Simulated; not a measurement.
# Sn2S8Cu4Ba2, PBE: a self-consistent calculation at fixed positions

Program: an electronic-structure code (development build), plane waves with its own PAW datasets. The cell is disordered. It was generated, and needn't be a real material.

## Input

Lengths are in Å, energies in eV and positions fractional. Keys for the starting density, mixing and convergence are left out.

```yaml
crystal:
  lattice:
    - [5.703231, -1.039869, -0.622106]
    - [0.553333, 8.254759, -0.458227]
    - [0.624008, -0.628295, 8.340009]
  atoms:
    - { symbol: Sn, position: [0.367315, 0.52555, 0.191465] }
    - { symbol: Sn, position: [0.139331, 0.294953, 0.91779] }
    - { symbol: S, position: [0.306179, 0.260681, 0.377659] }
    - { symbol: S, position: [0.588869, 0.738908, 0.439918] }
    - { symbol: S, position: [0.683746, 0.422525, 0.932606] }
    - { symbol: S, position: [0.004269, 0.554749, 0.773924] }
    - { symbol: S, position: [0.604058, 0.249184, 0.159213] }
    - { symbol: S, position: [0.345031, 0.014138, 0.000839] }
    - { symbol: S, position: [0.33832, 0.946838, 0.348798] }
    - { symbol: S, position: [0.180534, 0.575295, 0.494376] }
    - { symbol: Cu, position: [0.55911, 0.15212, 0.714011] }
    - { symbol: Cu, position: [0.496397, 0.744001, 0.783153] }
    - { symbol: Cu, position: [0.618635, 0.460761, 0.5791] }
    - { symbol: Cu, position: [0.846396, 0.193558, 0.423557] }
    - { symbol: Ba, position: [0.843696, 0.865508, 0.124339] }
    - { symbol: Ba, position: [0.023152, 0.92297, 0.668528] }
kpoints:
  mp_grid: { grid: [3, 3, 2], shift: [0.0, 0.0, 0.5] }
magnetization:
  spin_polarized: false
scf:
  occupations: { method: cold, width: 0.1045 }
  lower_state_search: "off"
hamiltonian:
  pseudopotentials: { kind: paw }
  xc: pbe
basis:
  ecutwfc: 420
```

## Result

- Free energy: -57662.1870 eV per cell, -3603.8867 eV per atom (its zero depends on the PAW datasets)
- Energy extrapolated to zero smearing: -57662.1864 eV per cell
- Valence electrons: 172
- k-points at the start of the run: 9
- Spin: not polarised

Electrons near each atom are the smooth valence density's integral over a sphere (radii in Å: Sn 1.40, S 1.32, Cu 1.40, Ba 1.40). The spheres may overlap, only waves up to 11 Å⁻¹ are summed, and the values aren't ionic charges.

| Atom | Electrons |
|---|---|
| Sn 1 | 12.09 |
| Sn 2 | 12.07 |
| S 3 | 5.05 |
| S 4 | 5.14 |
| S 5 | 5.10 |
| S 6 | 5.11 |
| S 7 | 5.13 |
| S 8 | 5.14 |
| S 9 | 5.08 |
| S 10 | 5.09 |
| Cu 11 | 18.02 |
| Cu 12 | 18.01 |
| Cu 13 | 18.01 |
| Cu 14 | 18.05 |
| Ba 15 | 7.31 |
| Ba 16 | 7.35 |

Long-wave Fourier components of the smooth valence density, as its integral over the cell times exp(-iG·r), in electrons:

| h k l | d, Å | Re | Im |
|---|---|---|---|
| 0 0 1 | 8.317 | -18.5 | 24.4 |
| 0 1 0 | 8.172 | -9.55 | -20.6 |
| 0 1 -1 | 6.240 | 8.36 | 8.92 |
| 1 0 0 | 5.794 | -36.0 | 12.1 |
| 0 1 1 | 5.489 | -2.64 | 9.47 |
| 1 -1 0 | 4.992 | -0.47 | 11.9 |
| 1 0 -1 | 4.831 | 12.0 | -3.48 |
| 1 0 1 | 4.681 | -4.16 | -40.3 |
| 1 1 0 | 4.499 | 23.0 | -5.73 |
| 1 -1 1 | 4.376 | 19.8 | -3.55 |
| 1 -1 -1 | 4.191 | -3.11 | 15.5 |
| 0 0 2 | 4.158 | -9.63 | 2.20 |
| 1 1 -1 | 4.127 | -39.8 | 12.4 |
| 0 2 0 | 4.086 | -13.5 | -8.24 |

This state isn't known to be the ground state.
